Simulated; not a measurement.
# S2CuSc, revPBE with spin-orbit coupling: a self-consistent calculation at fixed positions

Program: an electronic-structure code (development build), plane waves with its own PAW datasets. The cell matches entry 1527295 of the Crystallography Open Database, at 1.042 times its volume per atom.

## Input

Lengths are in Å, energies in eV and positions fractional. Keys for the starting density, mixing and convergence are left out.

```yaml
crystal:
  lattice:
    - [1.892385, 3.277704, 0.0]
    - [-1.892385, 3.277704, 0.0]
    - [0.0, 0.0, 6.18207]
  atoms:
    - { symbol: S, position: [0.3333, 0.3334, 0.776] }
    - { symbol: S, position: [0.6667, 0.6666, 0.2542] }
    - { symbol: Cu, position: [0.3333, 0.3334, 0.4126], spin: 1, spin_axis: [0.0, 0.0, 1.0] }
    - { symbol: Sc, position: [0.0, 0.0, 0.0] }
kpoints:
  mp_grid: { grid: [6, 6, 3], shift: [0.0, 0.0, 0.0] }
magnetization:
  noncollinear: true
  spin_orbit: true
scf:
  occupations: { method: fermi_dirac }
hamiltonian:
  pseudopotentials: { kind: paw_fr }
  xc: revpbe
basis:
  ecutwfc: 420
```

## Result

- Free energy: -10582.4014 eV per cell, -2645.6003 eV per atom (its zero depends on the PAW datasets)
- Energy extrapolated to zero smearing: -10582.4008 eV per cell
- Valence electrons: 42
- k-points at the start of the run: 57
- Spin: spinor wavefunctions, with every site's spin moment under 0.01 μB

Electrons near each atom are the smooth valence density's integral over a sphere (radii in Å: S 1.32, Cu 1.40, Sc 1.40). The spheres may overlap, only waves up to 11 Å⁻¹ are summed, and the values aren't ionic charges.

| Atom | Electrons |
|---|---|
| S 1 | 5.44 |
| S 2 | 5.48 |
| Cu 3 | 18.64 |
| Sc 4 | 9.46 |

Long-wave Fourier components of the smooth valence density, as its integral over the cell times exp(-iG·r), in electrons:

| h k l | d, Å | Re | Im |
|---|---|---|---|
| 0 0 1 | 6.182 | -5.11 | -9.20 |
| 0 1 0 | 3.278 | -3.92 | -13.1 |
| 1 0 0 | 3.278 | -3.91 | -13.1 |
| 1 1 0 | 3.278 | -3.91 | 13.1 |
| 0 0 2 | 3.091 | 7.73 | 14.2 |
| 0 1 1 | 2.896 | 9.78 | 13.9 |
| 0 1 -1 | 2.896 | 14.2 | 6.40 |
| 1 0 1 | 2.896 | 9.78 | 13.9 |
| 1 0 -1 | 2.896 | 14.2 | 6.41 |
| 1 1 1 | 2.896 | 14.2 | -6.41 |
| 1 1 -1 | 2.896 | 9.78 | -13.9 |
| 0 1 2 | 2.249 | 13.2 | -10.7 |
| 0 1 -2 | 2.249 | -6.81 | 0.82 |
| 1 0 2 | 2.249 | 13.2 | -10.7 |

This state isn't known to be the ground state.
